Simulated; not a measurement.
# As8Be4, a composed functional: a self-consistent calculation at fixed positions

Program: an electronic-structure code (development build), plane waves with its own PAW datasets. The cell is disordered. It was generated, and needn't be a real material.

## Input

Lengths are in Å, energies in eV and positions fractional. Keys for the starting density, mixing and convergence are left out.

```yaml
crystal:
  lattice:
    - [5.267655, -0.602617, 0.095272]
    - [0.396739, 6.852171, -0.080677]
    - [-0.635185, -0.503187, 5.729896]
  atoms:
    - { symbol: As, position: [0.410922, 0.601599, 0.275676] }
    - { symbol: As, position: [0.286202, 0.164971, 0.820573] }
    - { symbol: As, position: [0.082508, 0.101112, 0.280429] }
    - { symbol: As, position: [0.265547, 0.527637, 0.698795] }
    - { symbol: As, position: [0.651202, 0.27187, 0.165368] }
    - { symbol: As, position: [0.757114, 0.658149, 0.654286] }
    - { symbol: As, position: [0.80539, 0.270884, 0.623317] }
    - { symbol: As, position: [0.922398, 0.66662, 0.140615] }
    - { symbol: Be, position: [0.573206, 0.944183, 0.463224] }
    - { symbol: Be, position: [0.862691, 0.994667, 0.875851] }
    - { symbol: Be, position: [0.485419, 0.822654, 0.95742] }
    - { symbol: Be, position: [0.156152, 0.850112, 0.563048] }
kpoints:
  mp_grid: { grid: [4, 3, 3], shift: [0.0, 0.0, 0.0] }
magnetization:
  spin_polarized: false
scf:
  occupations: { method: fermi_dirac }
  lower_state_search: "off"
hamiltonian:
  pseudopotentials: { kind: paw }
  xc: { exchange: r2scan, correlation: pbe }
basis:
  ecutwfc: 500
```

## Result

- Free energy: -39277.5253 eV per cell, -3273.1271 eV per atom (its zero depends on the PAW datasets)
- Energy extrapolated to zero smearing: -39277.4341 eV per cell
- Valence electrons: 128
- k-points at the start of the run: 19
- Spin: not polarised

Electrons near each atom are the smooth valence density's integral over a sphere (radii in Å: As 1.40, Be 1.31). The spheres may overlap, only waves up to 11 Å⁻¹ are summed, and the values aren't ionic charges.

| Atom | Electrons |
|---|---|
| As 1 | 14.00 |
| As 2 | 13.96 |
| As 3 | 13.90 |
| As 4 | 13.97 |
| As 5 | 13.89 |
| As 6 | 14.07 |
| As 7 | 13.99 |
| As 8 | 13.83 |
| Be 9 | 1.47 |
| Be 10 | 1.65 |
| Be 11 | 1.52 |
| Be 12 | 1.68 |

Long-wave Fourier components of the smooth valence density, as its integral over the cell times exp(-iG·r), in electrons:

| h k l | d, Å | Re | Im |
|---|---|---|---|
| 0 1 0 | 6.812 | -19.9 | -9.99 |
| 0 0 1 | 5.733 | -5.27 | -1.42 |
| 1 0 0 | 5.274 | 4.15 | 3.21 |
| 0 1 -1 | 4.645 | 1.28 | 3.57 |
| 1 -1 0 | 4.309 | 12.1 | -7.02 |
| 0 1 1 | 4.166 | 10.6 | -6.88 |
| 1 0 -1 | 4.063 | -5.80 | -2.45 |
| 1 1 0 | 4.044 | 9.44 | -3.67 |
| 1 0 1 | 3.722 | 3.15 | -6.43 |
| 1 1 -1 | 3.533 | -9.67 | 33.5 |
| 1 -1 -1 | 3.448 | 3.72 | -15.1 |
| 1 -1 1 | 3.441 | -3.74 | -17.2 |
| 0 2 0 | 3.406 | -18.8 | -45.7 |
| 1 1 1 | 3.116 | -10.7 | -12.5 |

This state isn't known to be the ground state.
